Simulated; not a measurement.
# O8H4P2Cs2, PBE: a self-consistent calculation at fixed positions

Program: an electronic-structure code (development build), plane waves with its own PAW datasets. The cell is strained, with displaced atoms. It was generated, and needn't be a real material.

## Input

Lengths are in Å, energies in eV and positions fractional. Keys for the starting density, mixing and convergence are left out.

```yaml
crystal:
  lattice:
    - [7.904058, -0.057228, 0.138864]
    - [-0.046169, 6.325572, 0.069031]
    - [-1.403104, 0.061021, 4.597395]
  atoms:
    - { symbol: O, position: [0.330392, 0.745838, 0.839028] }
    - { symbol: O, position: [0.681639, 0.269893, 0.16022] }
    - { symbol: H, position: [0.363353, 0.74418, 0.221071] }
    - { symbol: H, position: [0.642597, 0.246213, 0.790344] }
    - { symbol: P, position: [0.251399, 0.757247, 0.526182] }
    - { symbol: P, position: [0.768999, 0.249534, 0.479052] }
    - { symbol: O, position: [0.376096, 0.749484, 0.39235] }
    - { symbol: O, position: [0.628664, 0.26144, 0.635872] }
    - { symbol: H, position: [0.995191, 0.478801, 0.520369] }
    - { symbol: H, position: [0.986134, 0.989154, 0.513662] }
    - { symbol: O, position: [0.125605, 0.565264, 0.390536] }
    - { symbol: O, position: [0.864019, 0.063851, 0.564738] }
    - { symbol: O, position: [0.881065, 0.450556, 0.609246] }
    - { symbol: O, position: [0.121497, 0.94635, 0.419381] }
    - { symbol: Cs, position: [0.269978, 0.241669, 0.044849] }
    - { symbol: Cs, position: [0.719392, 0.734771, 0.957095] }
kpoints:
  mp_grid: { grid: [3, 3, 4], shift: [0.5, 0.0, 0.5] }
magnetization:
  spin_polarized: false
scf:
  occupations: { method: fermi_dirac }
  lower_state_search: "off"
hamiltonian:
  pseudopotentials: { kind: paw }
  xc: pbe
basis:
  ecutwfc: 420
```

## Result

- Free energy: -17457.1541 eV per cell, -1091.0721 eV per atom (its zero depends on the PAW datasets)
- Energy extrapolated to zero smearing: -17457.1541 eV per cell
- Valence electrons: 80
- k-points at the start of the run: 18
- Spin: not polarised

Electrons near each atom are the smooth valence density's integral over a sphere (radii in Å: O 0.95, H 0.66, P 1.39, Cs 1.40). The spheres may overlap, only waves up to 11 Å⁻¹ are summed, and the values aren't ionic charges.

| Atom | Electrons |
|---|---|
| O 1 | 5.97 |
| O 2 | 5.92 |
| H 3 | 1.59 |
| H 4 | 1.96 |
| P 5 | 11.19 |
| P 6 | 10.83 |
| O 7 | 6.49 |
| O 8 | 6.36 |
| H 9 | 0.80 |
| H 10 | 0.76 |
| O 11 | 5.86 |
| O 12 | 6.14 |
| O 13 | 5.96 |
| O 14 | 5.90 |
| Cs 15 | 6.70 |
| Cs 16 | 6.70 |

Long-wave Fourier components of the smooth valence density, as its integral over the cell times exp(-iG·r), in electrons:

| h k l | d, Å | Re | Im |
|---|---|---|---|
| 1 0 0 | 7.600 | 1.84 | 0.43 |
| 0 1 0 | 6.324 | -1.56 | 0.17 |
| 1 -1 0 | 4.880 | -18.8 | -0.36 |
| 1 1 0 | 4.843 | 19.5 | -2.41 |
| 0 0 1 | 4.620 | -16.4 | 0.34 |
| 1 0 -1 | 4.541 | -5.02 | 1.37 |
| 2 0 0 | 3.800 | -18.4 | 0.41 |
| 0 1 1 | 3.771 | -1.25 | -1.17 |
| 1 -1 -1 | 3.736 | 17.0 | -0.30 |
| 0 1 -1 | 3.692 | -1.92 | -0.06 |
| 1 1 -1 | 3.643 | -19.3 | -0.44 |
| 1 0 1 | 3.540 | -19.0 | -0.93 |
| 2 0 -1 | 3.434 | 1.70 | -1.86 |
| 2 -1 0 | 3.268 | 8.67 | -0.59 |

This state isn't known to be the ground state.
